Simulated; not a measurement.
# LuO6RuBa2, r2SCAN: a self-consistent calculation at fixed positions

Program: an electronic-structure code (development build), plane waves with its own PAW datasets. The cell matches entry 1529602 of the Crystallography Open Database, at 0.998 times its volume per atom.

## Input

Lengths are in Å, energies in eV and positions fractional. Keys for the starting density, mixing and convergence are left out.

```yaml
crystal:
  lattice:
    - [0.0, 4.133449, 4.133449]
    - [4.133449, 0.0, 4.133449]
    - [4.133449, 4.133449, 0.0]
  atoms:
    - { symbol: Lu, position: [0.0, 0.0, 0.0] }
    - { symbol: O, position: [0.7369, 0.2631, 0.2631] }
    - { symbol: O, position: [0.2631, 0.7369, 0.2631] }
    - { symbol: O, position: [0.2631, 0.7369, 0.7369] }
    - { symbol: O, position: [0.7369, 0.2631, 0.7369] }
    - { symbol: O, position: [0.2631, 0.2631, 0.7369] }
    - { symbol: O, position: [0.7369, 0.7369, 0.2631] }
    - { symbol: Ru, position: [0.5, 0.5, 0.5] }
    - { symbol: Ba, position: [0.25, 0.25, 0.25] }
    - { symbol: Ba, position: [0.75, 0.75, 0.75] }
kpoints:
  mp_grid: { grid: [4, 4, 4], shift: [0.0, 0.0, 0.0] }
magnetization:
  spin_polarized: false
scf:
  occupations: { method: cold, width: 0.127 }
  lower_state_search: "off"
hamiltonian:
  pseudopotentials: { kind: paw }
  xc: r2scan
basis:
  ecutwfc: 500
```

## Result

- Free energy: -35985.9285 eV per cell, -3598.5928 eV per atom (its zero depends on the PAW datasets)
- Energy extrapolated to zero smearing: -35985.9252 eV per cell
- Valence electrons: 97
- k-points at the start of the run: 8
- Spin: not polarised

Electrons near each atom are the smooth valence density's integral over a sphere (radii in Å: Lu 1.40, O 0.95, Ru 1.40, Ba 1.40). The spheres may overlap, only waves up to 11 Å⁻¹ are summed, and the values aren't ionic charges.

| Atom | Electrons |
|---|---|
| Lu 1 | 23.29 |
| O 2 | 5.72 |
| O 3 | 5.72 |
| O 4 | 5.72 |
| O 5 | 5.72 |
| O 6 | 5.72 |
| O 7 | 5.72 |
| Ru 8 | 15.86 |
| Ba 9 | 7.37 |
| Ba 10 | 7.37 |

Long-wave Fourier components of the smooth valence density, as its integral over the cell times exp(-iG·r), in electrons:

| h k l | d, Å | Re | Im |
|---|---|---|---|
| 0 0 1 | 4.773 | 5.69 | 0.00 |
| 0 1 0 | 4.773 | 5.69 | 0.00 |
| 1 0 0 | 4.773 | 5.69 | 0.00 |
| 1 1 1 | 4.773 | 5.69 | 0.00 |
| 0 1 1 | 4.133 | 31.6 | 0.00 |
| 1 0 1 | 4.133 | 31.6 | 0.00 |
| 1 1 0 | 4.133 | 31.6 | 0.00 |
| 0 1 -1 | 2.923 | 23.9 | 0.00 |
| 1 0 -1 | 2.923 | 23.9 | 0.00 |
| 1 1 2 | 2.923 | 23.9 | 0.00 |
| 1 2 1 | 2.923 | 23.9 | 0.00 |
| 1 -1 0 | 2.923 | 23.9 | 0.00 |
| 2 1 1 | 2.923 | 23.9 | 0.00 |
| 0 1 2 | 2.493 | 8.12 | 0.00 |

This state isn't known to be the ground state.
